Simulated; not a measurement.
# Ag2I2, a composed functional: a self-consistent calculation at fixed positions

Program: an electronic-structure code (development build), plane waves with its own PAW datasets. The cell matches entry 9008859 of the Crystallography Open Database, at 0.980 times its volume per atom.

## Input

Lengths are in Å, energies in eV and positions fractional. Keys for the starting density, mixing and convergence are left out.

```yaml
crystal:
  lattice:
    - [4.54932306, 0.0, 0.0]
    - [-2.27466153, 3.93983297, 0.0]
    - [0.0, 0.0, 7.44380502]
  atoms:
    - { symbol: Ag, position: [0.33333, 0.66667, 0.0] }
    - { symbol: Ag, position: [0.66666, 0.33333, 0.5] }
    - { symbol: I, position: [0.33333, 0.66667, 0.385] }
    - { symbol: I, position: [0.66666, 0.33333, 0.885] }
kpoints:
  mp_grid: { grid: [5, 5, 3], shift: [0.0, 0.0, 0.5] }
magnetization:
  spin_polarized: false
scf:
  occupations: { method: fermi_dirac }
  lower_state_search: "off"
hamiltonian:
  pseudopotentials: { kind: paw }
  xc: { exchange: { b88: 0.49, pbe: 0.51 }, correlation: pbe }
basis:
  ecutwfc: 420
```

## Result

- Free energy: -30247.2719 eV per cell, -7561.8180 eV per atom (its zero depends on the PAW datasets)
- Energy extrapolated to zero smearing: -30247.2719 eV per cell
- Valence electrons: 72
- k-points at the start of the run: 10
- Spin: not polarised

Electrons near each atom are the smooth valence density's integral over a sphere (radii in Å: Ag 1.40, I 1.40). The spheres may overlap, only waves up to 11 Å⁻¹ are summed, and the values aren't ionic charges.

| Atom | Electrons |
|---|---|
| Ag 1 | 18.04 |
| Ag 2 | 18.04 |
| I 3 | 15.15 |
| I 4 | 15.15 |

Long-wave Fourier components of the smooth valence density, as its integral over the cell times exp(-iG·r), in electrons:

| h k l | d, Å | Re | Im |
|---|---|---|---|
| 0 1 0 | 3.940 | -27.1 | 0.00 |
| 1 0 0 | 3.940 | -27.1 | 0.00 |
| 1 -1 0 | 3.940 | -27.1 | 0.00 |
| 0 0 2 | 3.722 | 31.8 | 23.5 |
| 0 1 1 | 3.482 | 13.0 | 9.33 |
| 0 1 -1 | 3.482 | -13.0 | 9.33 |
| 1 0 1 | 3.482 | -13.0 | -9.33 |
| 1 0 -1 | 3.482 | 13.0 | -9.33 |
| 1 -1 1 | 3.482 | 13.0 | 9.33 |
| 1 -1 -1 | 3.482 | -13.0 | 9.33 |
| 0 1 2 | 2.705 | -12.8 | -9.12 |
| 0 1 -2 | 2.705 | -12.8 | 9.12 |
| 1 0 2 | 2.705 | -12.8 | -9.12 |
| 1 0 -2 | 2.705 | -12.8 | 9.12 |

This state isn't known to be the ground state.
